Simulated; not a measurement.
# ScP2O8K3, a composed functional: a self-consistent calculation at fixed positions

Program: an electronic-structure code (development build), plane waves with its own PAW datasets. The cell is a known structure type with other elements put in, then strained and with its atoms displaced. It was generated, and needn't be a real material.

## Input

Lengths are in Å, energies in eV and positions fractional. Keys for the starting density, mixing and convergence are left out.

```yaml
crystal:
  lattice:
    - [5.936426, -0.006748, -0.012491]
    - [-2.974058, 5.143322, -0.006142]
    - [-0.016198, -0.018549, 7.69248]
  atoms:
    - { symbol: Sc, position: [0.992263, 0.993384, 0.499422] }
    - { symbol: P, position: [0.665382, 0.335706, 0.74113] }
    - { symbol: P, position: [0.331407, 0.65693, 0.244407] }
    - { symbol: O, position: [0.67314, 0.327698, 0.967402] }
    - { symbol: O, position: [0.335764, 0.66834, 0.036876] }
    - { symbol: O, position: [0.348364, 0.179016, 0.666337] }
    - { symbol: O, position: [0.836175, 0.176197, 0.665616] }
    - { symbol: O, position: [0.820167, 0.648554, 0.661566] }
    - { symbol: O, position: [0.163186, 0.330549, 0.333067] }
    - { symbol: O, position: [0.166925, 0.831809, 0.331506] }
    - { symbol: O, position: [0.657592, 0.830682, 0.332829] }
    - { symbol: K, position: [0.668053, 0.336546, 0.305829] }
    - { symbol: K, position: [0.329146, 0.666815, 0.684691] }
    - { symbol: K, position: [0.99295, 0.993335, 0.999597] }
kpoints:
  mp_grid: { grid: [4, 4, 3], shift: [0.0, 0.0, 0.0] }
magnetization:
  spin_polarized: false
scf:
  occupations: { method: fermi_dirac }
  lower_state_search: "off"
hamiltonian:
  pseudopotentials: { kind: paw }
  xc: { exchange: r2scan, correlation: pbe }
basis:
  ecutwfc: 500
```

## Result

- Free energy: -12846.6818 eV per cell, -917.6201 eV per atom (its zero depends on the PAW datasets)
- Energy extrapolated to zero smearing: -12846.6818 eV per cell
- Valence electrons: 96
- k-points at the start of the run: 26
- Spin: not polarised

Electrons near each atom are the smooth valence density's integral over a sphere (radii in Å: Sc 1.40, P 1.39, O 0.95, K 1.40). The spheres may overlap, only waves up to 11 Å⁻¹ are summed, and the values aren't ionic charges.

| Atom | Electrons |
|---|---|
| Sc 1 | 9.52 |
| P 2 | 6.30 |
| P 3 | 6.20 |
| O 4 | 5.64 |
| O 5 | 5.76 |
| O 6 | 5.73 |
| O 7 | 5.70 |
| O 8 | 5.75 |
| O 9 | 5.68 |
| O 10 | 5.65 |
| O 11 | 5.69 |
| K 12 | 7.84 |
| K 13 | 7.83 |
| K 14 | 7.79 |

Long-wave Fourier components of the smooth valence density, as its integral over the cell times exp(-iG·r), in electrons:

| h k l | d, Å | Re | Im |
|---|---|---|---|
| 0 0 1 | 7.692 | -13.9 | -0.54 |
| 1 -1 0 | 5.146 | 4.33 | 0.08 |
| 0 1 0 | 5.140 | 3.96 | -0.16 |
| 1 0 0 | 5.136 | 4.70 | 1.16 |
| 1 0 -1 | 4.283 | -1.94 | 0.22 |
| 0 1 -1 | 4.283 | -10.6 | 0.57 |
| 1 -1 -1 | 4.279 | -11.2 | 0.58 |
| 1 -1 1 | 4.275 | -2.40 | -0.16 |
| 0 1 1 | 4.264 | -1.07 | -0.61 |
| 1 0 1 | 4.259 | -10.7 | -0.44 |
| 0 0 2 | 3.846 | -5.55 | -1.35 |
| 1 0 -2 | 3.087 | 12.9 | -0.29 |
| 0 1 -2 | 3.087 | 8.50 | -0.36 |
| 1 -1 -2 | 3.083 | 8.07 | -0.14 |

This state isn't known to be the ground state.
